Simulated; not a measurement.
# Rb6AgSn, a composed functional: a self-consistent calculation at fixed positions

Program: an electronic-structure code (development build), plane waves with its own PAW datasets. The cell is a known structure type with other elements put in, at an estimated volume. It was generated, and needn't be a real material.

## Input

Lengths are in Å, energies in eV and positions fractional. Keys for the starting density, mixing and convergence are left out.

```yaml
crystal:
  lattice:
    - [7.459692, 0.0, 0.0]
    - [-3.625276, 6.599792, 0.0]
    - [0.098636, -3.935905, 7.04809]
  atoms:
    - { symbol: Rb, position: [0.2508, 0.8537, 0.7367] }
    - { symbol: Rb, position: [0.7492, 0.1463, 0.2633] }
    - { symbol: Rb, position: [0.5758, 0.4399, 0.7232] }
    - { symbol: Rb, position: [0.4242, 0.5601, 0.2768] }
    - { symbol: Rb, position: [0.8644, 0.1243, 0.7376] }
    - { symbol: Rb, position: [0.1356, 0.8757, 0.2624] }
    - { symbol: Ag, position: [0.0, 0.0, 0.0] }
    - { symbol: Sn, position: [0.5, 0.0, 0.5] }
kpoints:
  mp_grid: { grid: [2, 2, 2], shift: [0, 0, 0] }
magnetization:
  spin_polarized: false
scf:
  occupations: { method: methfessel_paxton, width: 0.0144 }
hamiltonian:
  pseudopotentials: { kind: paw }
  xc: { exchange: pbe, correlation: pbe, exx: { coeff: 0.396 } }
basis:
  ecutwfc: 420
```

## Result

The hybrid ran on the mesh above. Its free energy and density were then corrected to a 3×3×3 mesh, by adding the change that a PBE run showed between the two meshes.

- Free energy: -33242.5783 eV per cell, -4155.3223 eV per atom (its zero depends on the PAW datasets)
- Valence electrons: 87
- k-points at the start of the run: 8
- Spin: not polarised

Electrons near each atom are the smooth valence density's integral over a sphere (radii in Å: Rb 1.40, Ag 1.40, Sn 1.40). The spheres may overlap, only waves up to 11 Å⁻¹ are summed, and the values aren't ionic charges.

| Atom | Electrons |
|---|---|
| Rb 1 | 7.56 |
| Rb 2 | 7.56 |
| Rb 3 | 7.56 |
| Rb 4 | 7.56 |
| Rb 5 | 7.56 |
| Rb 6 | 7.56 |
| Ag 7 | 18.14 |
| Sn 8 | 12.69 |

Long-wave Fourier components of the smooth valence density, as its integral over the cell times exp(-iG·r), in electrons:

| h k l | d, Å | Re | Im |
|---|---|---|---|
| 0 0 1 | 7.048 | -0.08 | 0.00 |
| 1 0 0 | 6.333 | 1.46 | 0.00 |
| 1 -1 0 | 6.191 | 1.97 | 0.00 |
| 0 1 -1 | 6.174 | 1.69 | 0.00 |
| 0 1 0 | 5.762 | 34.6 | 0.00 |
| 1 -1 1 | 5.476 | 33.0 | 0.00 |
| 1 0 -1 | 5.429 | 32.9 | 0.00 |
| 1 0 1 | 4.218 | 24.8 | 0.00 |
| 1 -1 -1 | 4.114 | 21.5 | 0.00 |
| 0 1 -2 | 3.996 | 21.8 | 0.00 |
| 1 1 -1 | 3.807 | 14.5 | 0.00 |
| 1 -2 1 | 3.760 | 6.88 | 0.00 |
| 2 -1 0 | 3.728 | 7.21 | 0.00 |
| 0 1 1 | 3.670 | 7.99 | 0.00 |

This state isn't known to be the ground state.
